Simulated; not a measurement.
# ReZnSr2O6, r2SCAN: a self-consistent calculation at fixed positions

Program: an electronic-structure code (development build), plane waves with its own PAW datasets. The cell is a known structure type with other elements put in, at an estimated volume. It was generated, and needn't be a real material.

## Input

Lengths are in Å, energies in eV and positions fractional. Keys for the starting density, mixing and convergence are left out.

```yaml
crystal:
  lattice:
    - [0.0, 4.00175381, 4.00175381]
    - [4.00175381, 0.0, 4.00175381]
    - [4.00175381, 4.00175381, 0.0]
  atoms:
    - { symbol: Re, position: [0.0, 0.0, 0.0], spin: 1.0 }
    - { symbol: Zn, position: [0.5, 0.5, 0.5] }
    - { symbol: Sr, position: [0.25, 0.25, 0.25] }
    - { symbol: Sr, position: [0.75, 0.75, 0.75] }
    - { symbol: O, position: [0.764883861, 0.235116139, 0.235116139] }
    - { symbol: O, position: [0.235116139, 0.764883861, 0.764883861] }
    - { symbol: O, position: [0.235116139, 0.764883861, 0.235116139] }
    - { symbol: O, position: [0.764883861, 0.235116139, 0.764883861] }
    - { symbol: O, position: [0.235116139, 0.235116139, 0.764883861] }
    - { symbol: O, position: [0.764883861, 0.764883861, 0.235116139] }
kpoints:
  mp_grid: { grid: [4, 4, 4], shift: [0.0, 0.0, 0.0] }
magnetization:
  spin_polarized: true
scf:
  occupations: { method: fermi_dirac, width: 0.0194 }
hamiltonian:
  pseudopotentials: { kind: paw }
  xc: r2scan
basis:
  ecutwfc: 500
```

## Result

- Free energy: -24736.3460 eV per cell, -2473.6346 eV per atom (its zero depends on the PAW datasets)
- Energy extrapolated to zero smearing: -24736.3419 eV per cell
- Valence electrons: 83
- k-points at the start of the run: 8
- Spin: collinear
- Total spin moment of the cell: about 1.0 μB

Electrons near each atom are the smooth valence density's integral over a sphere (radii in Å: Re 1.40, Zn 1.40, Sr 1.40, O 0.95). The spheres may overlap, only waves up to 11 Å⁻¹ are summed, and the values aren't ionic charges. The spin moments are the program's own, from other spheres that don't overlap.

| Atom | Electrons | Spin moment, μB |
|---|---|---|
| Re 1 | 15.05 | 0.44 |
| Zn 2 | 11.43 | 0.01 |
| Sr 3 | 7.96 | 0.01 |
| Sr 4 | 7.96 | 0.01 |
| O 5 | 5.79 | 0.02 |
| O 6 | 5.79 | 0.02 |
| O 7 | 5.79 | 0.02 |
| O 8 | 5.79 | 0.02 |
| O 9 | 5.79 | 0.02 |
| O 10 | 5.79 | 0.02 |

Long-wave Fourier components of the smooth valence density, as its integral over the cell times exp(-iG·r), in electrons:

| h k l | d, Å | Re | Im |
|---|---|---|---|
| 0 0 1 | 4.621 | 4.08 | 0.00 |
| 0 1 0 | 4.621 | 4.08 | 0.00 |
| 1 0 0 | 4.621 | 4.08 | 0.00 |
| 1 1 1 | 4.621 | 4.08 | 0.00 |
| 0 1 1 | 4.002 | 18.0 | 0.00 |
| 1 0 1 | 4.002 | 18.0 | 0.00 |
| 1 1 0 | 4.002 | 18.0 | 0.00 |
| 0 1 -1 | 2.830 | 15.8 | 0.00 |
| 1 0 -1 | 2.830 | 15.8 | 0.00 |
| 1 1 2 | 2.830 | 15.8 | 0.00 |
| 1 2 1 | 2.830 | 15.8 | 0.00 |
| 1 -1 0 | 2.830 | 15.8 | 0.00 |
| 2 1 1 | 2.830 | 15.8 | 0.00 |
| 0 1 2 | 2.413 | -1.96 | 0.00 |

This state isn't known to be the ground state.
